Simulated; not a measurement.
# B4N4, PBE: a self-consistent calculation at fixed positions

Program: an electronic-structure code (development build), plane waves with its own PAW datasets. The cell is strained, with displaced atoms. It was generated, and needn't be a real material.

## Input

Lengths are in Å, energies in eV and positions fractional. Keys for the starting density, mixing and convergence are left out.

```yaml
crystal:
  lattice:
    - [3.879156, 2.058693, 0.035257]
    - [-1.310714, 2.089284, 0.061729]
    - [2.559778, 0.153734, 6.435036]
  atoms:
    - { symbol: B, position: [0.244566, 0.839528, 0.518999] }
    - { symbol: B, position: [0.748167, 0.284451, 0.508611] }
    - { symbol: B, position: [0.188814, 0.536966, 0.00664] }
    - { symbol: B, position: [0.689146, 0.035126, 0.00619] }
    - { symbol: "N", position: [0.008034, 0.98794, 0.001909] }
    - { symbol: "N", position: [0.553559, 0.458184, 0.972733] }
    - { symbol: "N", position: [0.441584, 0.265091, 0.524282] }
    - { symbol: "N", position: [0.916684, 0.742282, 0.487201] }
kpoints:
  mp_grid: { grid: [5, 7, 3], shift: [0.0, 0.0, 0.5] }
magnetization:
  spin_polarized: false
scf:
  occupations: { method: fermi_dirac, width: 0.0404 }
  lower_state_search: "off"
hamiltonian:
  pseudopotentials: { kind: paw }
  xc: pbe
basis:
  ecutwfc: 420
```

## Result

- Free energy: -2166.1752 eV per cell, -270.7719 eV per atom (its zero depends on the PAW datasets)
- Energy extrapolated to zero smearing: -2166.1752 eV per cell
- Valence electrons: 32
- k-points at the start of the run: 53
- Spin: not polarised

Electrons near each atom are the smooth valence density's integral over a sphere (radii in Å: B 1.15, N 1.02). The spheres may overlap, only waves up to 11 Å⁻¹ are summed, and the values aren't ionic charges.

| Atom | Electrons |
|---|---|
| B 1 | 4.15 |
| B 2 | 5.18 |
| B 3 | 4.08 |
| B 4 | 4.84 |
| N 5 | 5.53 |
| N 6 | 5.50 |
| N 7 | 5.63 |
| N 8 | 5.53 |

Long-wave Fourier components of the smooth valence density, as its integral over the cell times exp(-iG·r), in electrons:

| h k l | d, Å | Re | Im |
|---|---|---|---|
| 0 0 1 | 6.441 | 0.00 | 1.31 |
| 1 0 1 | 4.171 | 0.78 | -1.10 |
| 1 0 0 | 4.122 | -0.03 | 1.82 |
| 0 0 2 | 3.221 | 19.8 | -0.03 |
| 1 0 2 | 3.096 | -0.97 | 1.85 |
| 1 0 -1 | 3.037 | 0.25 | 1.85 |
| 0 1 0 | 2.437 | -0.01 | -0.73 |
| 0 1 -1 | 2.392 | -0.43 | 0.07 |
| 1 0 3 | 2.240 | 0.87 | -2.73 |
| 1 -1 1 | 2.213 | 3.36 | 4.79 |
| 1 0 -2 | 2.202 | 0.98 | 0.91 |
| 2 0 1 | 2.190 | 1.87 | -6.19 |
| 0 1 1 | 2.182 | 0.95 | -0.76 |
| 0 0 3 | 2.147 | 0.02 | 1.79 |

This state isn't known to be the ground state.
